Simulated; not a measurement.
# Ca4Sn8, LDA with spin-orbit coupling: a self-consistent calculation at fixed positions

Program: an electronic-structure code (development build), plane waves with its own PAW datasets. The cell is a known structure type with other elements put in, at an estimated volume. It was generated, and needn't be a real material.

## Input

Lengths are in Å, energies in eV and positions fractional. Keys for the starting density, mixing and convergence are left out.

```yaml
crystal:
  lattice:
    - [7.523512, 0.0, 0.0]
    - [0.0, 4.577536, 0.0]
    - [0.0, 0.0, 8.677543]
  atoms:
    - { symbol: Ca, position: [0.26, 0.25, 0.3873] }
    - { symbol: Ca, position: [0.24, 0.75, 0.8873] }
    - { symbol: Ca, position: [0.76, 0.25, 0.1127] }
    - { symbol: Ca, position: [0.74, 0.75, 0.6127] }
    - { symbol: Sn, position: [0.0284, 0.25, 0.6785] }
    - { symbol: Sn, position: [0.4716, 0.75, 0.1785] }
    - { symbol: Sn, position: [0.5284, 0.25, 0.8215] }
    - { symbol: Sn, position: [0.9716, 0.75, 0.3215] }
    - { symbol: Sn, position: [0.1444, 0.25, 0.0721] }
    - { symbol: Sn, position: [0.3556, 0.75, 0.5721] }
    - { symbol: Sn, position: [0.6444, 0.25, 0.4279] }
    - { symbol: Sn, position: [0.8556, 0.75, 0.9279] }
kpoints:
  mp_grid: { grid: [3, 4, 2], shift: [0.5, 0.0, 0.0] }
magnetization:
  noncollinear: true
  spin_orbit: true
scf:
  occupations: { method: fermi_dirac, width: 0.0743 }
hamiltonian:
  pseudopotentials: { kind: paw_fr }
  xc: lda
basis:
  ecutwfc: 420
```

## Result

- Free energy: -54145.6302 eV per cell, -4512.1358 eV per atom (its zero depends on the PAW datasets)
- Energy extrapolated to zero smearing: -54145.5859 eV per cell
- Valence electrons: 152
- k-points at the start of the run: 12
- Spin: spinor wavefunctions, with every site's spin moment under 0.01 μB

Electrons near each atom are the smooth valence density's integral over a sphere (radii in Å: Ca 1.40, Sn 1.40). The spheres may overlap, only waves up to 11 Å⁻¹ are summed, and the values aren't ionic charges.

| Atom | Electrons |
|---|---|
| Ca 1 | 8.72 |
| Ca 2 | 8.72 |
| Ca 3 | 8.72 |
| Ca 4 | 8.72 |
| Sn 5 | 12.21 |
| Sn 6 | 12.21 |
| Sn 7 | 12.21 |
| Sn 8 | 12.21 |
| Sn 9 | 12.37 |
| Sn 10 | 12.37 |
| Sn 11 | 12.37 |
| Sn 12 | 12.37 |

Long-wave Fourier components of the smooth valence density, as its integral over the cell times exp(-iG·r), in electrons:

| h k l | d, Å | Re | Im |
|---|---|---|---|
| 1 0 1 | 5.684 | 7.53 | 0.00 |
| 1 0 -1 | 5.684 | 7.53 | 0.00 |
| 0 0 2 | 4.339 | 4.21 | 0.00 |
| 0 1 1 | 4.049 | 0.55 | 0.00 |
| 0 1 -1 | 4.049 | -0.55 | 0.00 |
| 2 0 0 | 3.762 | 0.45 | 0.00 |
| 1 0 2 | 3.759 | -3.15 | 0.00 |
| 1 0 -2 | 3.759 | 3.15 | 0.00 |
| 1 1 1 | 3.565 | -4.24 | 0.00 |
| 1 1 -1 | 3.565 | -4.24 | 0.00 |
| 1 -1 1 | 3.565 | 4.24 | 0.00 |
| 1 -1 -1 | 3.565 | 4.24 | 0.00 |
| 2 0 1 | 3.451 | -2.01 | 0.00 |
| 2 0 -1 | 3.451 | 2.01 | 0.00 |

This state isn't known to be the ground state.
